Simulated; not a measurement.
# KCrF6Cs2, PBE: a self-consistent calculation at fixed positions

Program: an electronic-structure code (development build), plane waves with its own PAW datasets. The cell is strained, with displaced atoms. It was generated, and needn't be a real material.

## Input

Lengths are in Å, energies in eV and positions fractional. Keys for the starting density, mixing and convergence are left out.

```yaml
crystal:
  lattice:
    - [0.004884, 4.543086, 4.505245]
    - [4.512031, 0.033224, 4.476905]
    - [4.497051, 4.499767, 0.048204]
  atoms:
    - { symbol: K, position: [0.512556, 0.499848, 0.494301] }
    - { symbol: Cr, position: [0.004329, 0.993307, 0.991614] }
    - { symbol: F, position: [0.789588, 0.233205, 0.213295] }
    - { symbol: F, position: [0.238514, 0.781176, 0.208294] }
    - { symbol: F, position: [0.231186, 0.781223, 0.785023] }
    - { symbol: F, position: [0.770457, 0.227449, 0.789487] }
    - { symbol: F, position: [0.217927, 0.213333, 0.798387] }
    - { symbol: F, position: [0.776811, 0.790819, 0.206089] }
    - { symbol: Cs, position: [0.264599, 0.257336, 0.22095] }
    - { symbol: Cs, position: [0.766434, 0.74294, 0.745589] }
kpoints:
  mp_grid: { grid: [4, 4, 4], shift: [0.5, 0.5, 0.5] }
magnetization:
  spin_polarized: false
scf:
  occupations: { method: fermi_dirac, width: 0.0141 }
  lower_state_search: "off"
hamiltonian:
  pseudopotentials: { kind: paw }
  xc: pbe
basis:
  ecutwfc: 420
```

## Result

- Free energy: -21116.3241 eV per cell, -2111.6324 eV per atom (its zero depends on the PAW datasets)
- Energy extrapolated to zero smearing: -21116.3013 eV per cell
- Valence electrons: 83
- k-points at the start of the run: 32
- Spin: not polarised

Electrons near each atom are the smooth valence density's integral over a sphere (radii in Å: K 1.40, Cr 1.40, F 0.96, Cs 1.40). The spheres may overlap, only waves up to 11 Å⁻¹ are summed, and the values aren't ionic charges.

| Atom | Electrons |
|---|---|
| K 1 | 7.93 |
| Cr 2 | 13.90 |
| F 3 | 6.68 |
| F 4 | 6.69 |
| F 5 | 6.71 |
| F 6 | 6.70 |
| F 7 | 6.70 |
| F 8 | 6.71 |
| Cs 9 | 6.70 |
| Cs 10 | 6.70 |

Long-wave Fourier components of the smooth valence density, as its integral over the cell times exp(-iG·r), in electrons:

| h k l | d, Å | Re | Im |
|---|---|---|---|
| 1 1 1 | 5.219 | 10.9 | 0.61 |
| 1 0 0 | 5.212 | 10.9 | 0.09 |
| 0 1 0 | 5.168 | 11.4 | 0.25 |
| 0 0 1 | 5.145 | 15.5 | 0.39 |
| 1 0 1 | 4.504 | 20.7 | -0.56 |
| 0 1 1 | 4.502 | 20.9 | 0.07 |
| 1 1 0 | 4.466 | 21.1 | -1.47 |
| 2 1 1 | 3.199 | 11.2 | -2.04 |
| 1 -1 0 | 3.188 | 11.2 | -1.17 |
| 1 1 2 | 3.181 | 12.0 | 3.04 |
| 1 2 1 | 3.178 | 11.7 | 1.86 |
| 1 0 -1 | 3.164 | 12.0 | -2.67 |
| 0 1 -1 | 3.145 | 12.5 | -1.21 |
| 2 0 1 | 2.727 | 1.36 | 0.66 |

This state isn't known to be the ground state.
